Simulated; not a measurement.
# Mn2As2Zn, PBE: a self-consistent calculation at fixed positions

Program: an electronic-structure code (development build), plane waves with its own PAW datasets. The cell is strained, with displaced atoms. It was generated, and needn't be a real material.

## Input

Lengths are in Å, energies in eV and positions fractional. Keys for the starting density, mixing and convergence are left out.

```yaml
crystal:
  lattice:
    - [4.140705, -0.10331, 0.111024]
    - [-2.159822, 3.591372, -0.154488]
    - [0.178006, -0.18324, 6.864836]
  atoms:
    - { symbol: Mn, position: [0.343778, 0.665758, 0.368812] }
    - { symbol: Mn, position: [0.652534, 0.319923, 0.636322] }
    - { symbol: As, position: [0.317841, 0.665329, 0.775414] }
    - { symbol: As, position: [0.671977, 0.348338, 0.227662] }
    - { symbol: Zn, position: [0.000487, 0.013412, 0.993497] }
kpoints:
  mp_grid: { grid: [5, 5, 3], shift: [0.5, 0.0, 0.0] }
magnetization:
  spin_polarized: false
scf:
  occupations: { method: fermi_dirac }
  lower_state_search: "off"
hamiltonian:
  pseudopotentials: { kind: paw }
  xc: pbe
basis:
  ecutwfc: 420
```

## Result

- Free energy: -20825.9247 eV per cell, -4165.1849 eV per atom (its zero depends on the PAW datasets)
- Energy extrapolated to zero smearing: -20825.7497 eV per cell
- Valence electrons: 72
- k-points at the start of the run: 38
- Spin: not polarised

Electrons near each atom are the smooth valence density's integral over a sphere (radii in Å: Mn 1.40, As 1.40, Zn 1.40). The spheres may overlap, only waves up to 11 Å⁻¹ are summed, and the values aren't ionic charges.

| Atom | Electrons |
|---|---|
| Mn 1 | 14.18 |
| Mn 2 | 14.18 |
| As 3 | 14.02 |
| As 4 | 13.99 |
| Zn 5 | 10.92 |

Long-wave Fourier components of the smooth valence density, as its integral over the cell times exp(-iG·r), in electrons:

| h k l | d, Å | Re | Im |
|---|---|---|---|
| 0 0 1 | 6.850 | -3.38 | 0.70 |
| 1 -1 0 | 3.645 | -13.0 | 0.25 |
| 0 1 0 | 3.533 | -13.5 | -0.73 |
| 1 0 0 | 3.495 | -13.4 | -0.49 |
| 0 0 2 | 3.425 | -14.2 | 1.21 |
| 1 -1 1 | 3.318 | 10.3 | -1.28 |
| 0 1 -1 | 3.209 | 16.7 | -2.07 |
| 1 0 1 | 3.135 | 20.4 | 0.72 |
| 1 -1 -1 | 3.126 | 17.1 | 1.83 |
| 1 0 -1 | 3.092 | 9.95 | -0.61 |
| 0 1 1 | 3.075 | 10.3 | 1.20 |
| 1 -1 2 | 2.591 | -3.61 | 2.53 |
| 0 1 -2 | 2.526 | 38.1 | -0.24 |
| 1 0 2 | 2.467 | 35.2 | 0.41 |

This state isn't known to be the ground state.
